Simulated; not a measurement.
# S8SnMo6, a composed functional: a self-consistent calculation at fixed positions

Program: an electronic-structure code (development build), plane waves with its own PAW datasets. The cell is a slab in vacuum. It was generated, and needn't be a real material.

## Input

Lengths are in Å, energies in eV and positions fractional. Keys for the starting density, mixing and convergence are left out.

```yaml
crystal:
  lattice:
    - [6.442815, 0.0, 0.0]
    - [0.033222, -6.443644, 0.0]
    - [0.0, 0.0, 22.62361835]
  atoms:
    - { symbol: S, position: [0.717456, 0.1248, 0.4505289] }
    - { symbol: S, position: [0.125314, 0.366545, 0.55520031] }
    - { symbol: S, position: [0.376354, 0.750611, 0.37571355] }
    - { symbol: S, position: [0.263301, 0.874495, 0.5142207] }
    - { symbol: S, position: [0.876986, 0.623428, 0.41217553] }
    - { symbol: S, position: [0.611973, 0.2754, 0.59171577] }
    - { symbol: S, position: [0.252035, 0.244114, 0.41269644] }
    - { symbol: S, position: [0.730298, 0.782029, 0.55701031] }
    - { symbol: Sn, position: [0.978713, 0.031179, 0.62428645] }
    - { symbol: Mo, position: [0.537206, 0.38245, 0.4071711] }
    - { symbol: Mo, position: [0.399553, 0.226417, 0.51004801] }
    - { symbol: Mo, position: [0.216683, 0.566884, 0.46680106] }
    - { symbol: Mo, position: [0.423074, 0.588799, 0.56860593] }
    - { symbol: Mo, position: [0.595354, 0.796563, 0.46330121] }
    - { symbol: Mo, position: [0.78208, 0.42675, 0.51586171] }
kpoints:
  mp_grid: { grid: [3, 3, 1], shift: [0.0, 0.0, 0.0] }
magnetization:
  spin_polarized: false
scf:
  occupations: { method: fermi_dirac }
  lower_state_search: "off"
hamiltonian:
  pseudopotentials: { kind: paw }
  xc: { exchange: { slater: 0.68, b88: 0.32 }, correlation: lyp }
efield:
  axis: 3
  dipole_correction: true
basis:
  ecutwfc: 420
```

## Result

- Free energy: -41960.8379 eV per cell, -2797.3892 eV per atom (its zero depends on the PAW datasets)
- Energy extrapolated to zero smearing: -41960.7025 eV per cell
- Valence electrons: 146
- k-points at the start of the run: 5
- Spin: not polarised

Electrons near each atom are the smooth valence density's integral over a sphere (radii in Å: S 1.32, Sn 1.40, Mo 1.40). The spheres may overlap, only waves up to 11 Å⁻¹ are summed, and the values aren't ionic charges.

| Atom | Electrons |
|---|---|
| S 1 | 5.71 |
| S 2 | 5.76 |
| S 3 | 5.23 |
| S 4 | 5.65 |
| S 5 | 5.32 |
| S 6 | 5.65 |
| S 7 | 5.80 |
| S 8 | 5.59 |
| Sn 9 | 11.99 |
| Mo 10 | 13.13 |
| Mo 11 | 13.26 |
| Mo 12 | 13.02 |
| Mo 13 | 12.95 |
| Mo 14 | 13.00 |
| Mo 15 | 12.91 |

Long-wave Fourier components of the smooth valence density, as the integral over the cell of the density times exp(-iG·r), in electrons:

| h k l | d, Å | Re | Im |
|---|---|---|---|
| 0 0 1 | 22.624 | -130 | -0.27 |
| 0 0 2 | 11.312 | 90.8 | 1.39 |
| 0 0 3 | 7.541 | -44.8 | -3.26 |
| 0 1 0 | 6.444 | -23.4 | -5.08 |
| 1 0 0 | 6.443 | -27.8 | -1.99 |
| 0 1 1 | 6.197 | 26.6 | 13.4 |
| 0 1 -1 | 6.197 | 20.3 | -4.71 |
| 1 0 1 | 6.196 | 24.2 | 13.3 |
| 1 0 -1 | 6.196 | 29.3 | -9.43 |
| 0 0 4 | 5.656 | 9.44 | 4.78 |
| 0 1 2 | 5.599 | -26.6 | -14.4 |
| 0 1 -2 | 5.599 | -18.0 | 9.57 |
| 1 0 2 | 5.598 | -20.5 | -17.7 |
| 1 0 -2 | 5.598 | -26.5 | 13.8 |

This state isn't known to be the ground state.
